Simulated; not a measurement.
# NiF12PtLiRh, BLYP: a self-consistent calculation at fixed positions

Program: an electronic-structure code (development build), plane waves with its own PAW datasets. The cell is a stack of two films. It was generated, and needn't be a real material.

## Input

Lengths are in Å, energies in eV and positions fractional. Keys for the starting density, mixing and convergence are left out.

```yaml
crystal:
  lattice:
    - [5.103916, 0.03318, -0.036761]
    - [-2.58202, -4.380275, 0.084632]
    - [-0.067572, -0.134399, 8.959205]
  atoms:
    - { symbol: Ni, position: [0.463486, 0.530606, 0.064555], spin: 2.0 }
    - { symbol: F, position: [0.148104, 0.155807, 0.174266] }
    - { symbol: F, position: [0.38888, 0.769399, 0.182038] }
    - { symbol: F, position: [0.754954, 0.546464, 0.177865] }
    - { symbol: F, position: [0.096843, 0.472941, 0.40696] }
    - { symbol: F, position: [0.785397, 0.832013, 0.419767] }
    - { symbol: F, position: [0.451498, 0.095549, 0.384774] }
    - { symbol: Pt, position: [0.118254, 0.809447, 0.302746] }
    - { symbol: Li, position: [0.231277, 0.14648, 0.872438] }
    - { symbol: Rh, position: [0.558749, 0.767284, 0.637098], spin: 1.0 }
    - { symbol: F, position: [0.711223, 0.577244, 0.594904] }
    - { symbol: F, position: [0.265267, 0.473393, 0.730562] }
    - { symbol: F, position: [0.643123, 0.326987, 0.933103] }
    - { symbol: F, position: [0.386011, 0.9708, 0.695645] }
    - { symbol: F, position: [0.85742, 0.129445, 0.501879] }
    - { symbol: F, position: [0.796971, 0.920239, 0.784257] }
kpoints:
  mp_grid: { grid: [4, 4, 2], shift: [0.0, 0.0, 0.5] }
magnetization:
  spin_polarized: true
scf:
  occupations: { method: methfessel_paxton, width: 0.0131 }
hamiltonian:
  pseudopotentials: { kind: paw }
  xc: blyp
basis:
  ecutwfc: 420
```

## Result

- Free energy: -34728.5874 eV per cell, -2170.5367 eV per atom (its zero depends on the PAW datasets)
- Energy extrapolated to zero smearing: -34728.5874 eV per cell
- Valence electrons: 140
- k-points at the start of the run: 16
- Spin: collinear
- Total spin moment of the cell: about 4.0 μB

Electrons near each atom are the smooth valence density's integral over a sphere (radii in Å: Ni 1.38, F 0.96, Pt 1.40, Li 1.40, Rh 1.40). The spheres may overlap, only waves up to 11 Å⁻¹ are summed, and the values aren't ionic charges. The spin moments are the program's own, from other spheres that don't overlap.

| Atom | Electrons | Spin moment, μB |
|---|---|---|
| Ni 1 | 17.95 | 1.38 |
| F 2 | 6.71 | 0.06 |
| F 3 | 6.82 | 0.04 |
| F 4 | 6.81 | 0.06 |
| F 5 | 6.74 | 0.04 |
| F 6 | 6.74 | 0.33 |
| F 7 | 6.84 | 0.02 |
| Pt 8 | 17.95 | 0.06 |
| Li 9 | 3.15 | 0.00 |
| Rh 10 | 19.31 | 0.45 |
| F 11 | 7.04 | 0.19 |
| F 12 | 6.88 | 0.05 |
| F 13 | 6.65 | 0.07 |
| F 14 | 6.81 | 0.12 |
| F 15 | 6.69 | 0.43 |
| F 16 | 6.86 | 0.01 |

Long-wave Fourier components of the smooth valence density, as its integral over the cell times exp(-iG·r), in electrons:

| h k l | d, Å | Re | Im |
|---|---|---|---|
| 0 0 1 | 8.955 | -13.7 | -12.0 |
| 0 0 2 | 4.478 | -11.5 | -15.2 |
| 1 -1 0 | 4.430 | 16.5 | 7.53 |
| 1 0 0 | 4.380 | -22.3 | -0.68 |
| 0 1 0 | 4.362 | -5.77 | 26.0 |
| 1 -1 -1 | 4.015 | 34.8 | -11.6 |
| 0 1 1 | 3.969 | -15.2 | -9.23 |
| 1 0 1 | 3.939 | -29.3 | -24.4 |
| 1 0 -1 | 3.930 | 1.51 | 7.71 |
| 1 -1 1 | 3.928 | -6.86 | -3.27 |
| 0 1 -1 | 3.876 | -23.6 | -17.3 |
| 1 -1 -2 | 3.194 | -9.65 | 25.5 |
| 0 1 2 | 3.172 | -0.30 | 0.72 |
| 1 0 2 | 3.135 | -6.66 | 45.6 |

This state isn't known to be the ground state.
